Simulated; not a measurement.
# Se6Bi6B2, r2SCAN: a self-consistent calculation at fixed positions

Program: an electronic-structure code (development build), plane waves with its own PAW datasets. The cell is a known structure type with other elements put in, at an estimated volume. It was generated, and needn't be a real material.

## Input

Lengths are in Å, energies in eV and positions fractional. Keys for the starting density, mixing and convergence are left out.

```yaml
crystal:
  lattice:
    - [5.70389, 0.0, 0.0]
    - [0.0, 10.162019, 0.0]
    - [-0.991266, 0.0, 6.938923]
  atoms:
    - { symbol: Se, position: [0.6772, 0.25, 0.4384] }
    - { symbol: Se, position: [0.3228, 0.75, 0.5616] }
    - { symbol: Bi, position: [0.7298, 0.5553, 0.329] }
    - { symbol: Bi, position: [0.2702, 0.0553, 0.671] }
    - { symbol: Bi, position: [0.2702, 0.4447, 0.671] }
    - { symbol: Bi, position: [0.7298, 0.9447, 0.329] }
    - { symbol: B, position: [0.396, 0.25, 0.254] }
    - { symbol: B, position: [0.604, 0.75, 0.746] }
    - { symbol: Se, position: [0.2461, 0.0858, 0.1722] }
    - { symbol: Se, position: [0.7539, 0.5858, 0.8278] }
    - { symbol: Se, position: [0.7539, 0.9142, 0.8278] }
    - { symbol: Se, position: [0.2461, 0.4142, 0.1722] }
    - { symbol: Bi, position: [0.8232, 0.25, 0.9746] }
    - { symbol: Bi, position: [0.1768, 0.75, 0.0254] }
kpoints:
  mp_grid: { grid: [3, 2, 3], shift: [0.5, 0.0, 0.0] }
magnetization:
  spin_polarized: false
scf:
  occupations: { method: fermi_dirac, width: 0.1301 }
  lower_state_search: "off"
hamiltonian:
  pseudopotentials: { kind: paw }
  xc: r2scan
basis:
  ecutwfc: 500
```

## Result

- Free energy: -107644.3352 eV per cell, -7688.8811 eV per atom (its zero depends on the PAW datasets)
- Energy extrapolated to zero smearing: -107644.0365 eV per cell
- Valence electrons: 192
- k-points at the start of the run: 10
- Spin: not polarised

Electrons near each atom are the smooth valence density's integral over a sphere (radii in Å: Se 1.40, Bi 1.40, B 1.15). The spheres may overlap, only waves up to 11 Å⁻¹ are summed, and the values aren't ionic charges.

| Atom | Electrons |
|---|---|
| Se 1 | 15.10 |
| Se 2 | 15.10 |
| Bi 3 | 12.59 |
| Bi 4 | 12.59 |
| Bi 5 | 12.59 |
| Bi 6 | 12.59 |
| B 7 | 3.16 |
| B 8 | 3.16 |
| Se 9 | 15.10 |
| Se 10 | 15.10 |
| Se 11 | 15.10 |
| Se 12 | 15.10 |
| Bi 13 | 12.63 |
| Bi 14 | 12.63 |

Long-wave Fourier components of the smooth valence density, as its integral over the cell times exp(-iG·r), in electrons:

| h k l | d, Å | Re | Im |
|---|---|---|---|
| 0 0 1 | 6.939 | 1.14 | 0.00 |
| 0 1 1 | 5.730 | -22.7 | 0.00 |
| 0 1 -1 | 5.730 | 22.7 | 0.00 |
| 1 0 0 | 5.647 | -10.2 | 0.00 |
| 0 2 0 | 5.081 | 6.44 | 0.00 |
| 1 1 0 | 4.936 | -1.10 | 0.00 |
| 1 -1 0 | 4.936 | 1.10 | 0.00 |
| 1 0 -1 | 4.718 | 29.3 | 0.00 |
| 1 1 -1 | 4.280 | -15.5 | 0.00 |
| 1 -1 -1 | 4.280 | 15.5 | 0.00 |
| 1 0 1 | 4.105 | 16.6 | 0.00 |
| 0 2 1 | 4.099 | -0.12 | 0.00 |
| 0 2 -1 | 4.099 | -0.12 | 0.00 |
| 1 1 1 | 3.806 | -2.90 | 0.00 |

This state isn't known to be the ground state.
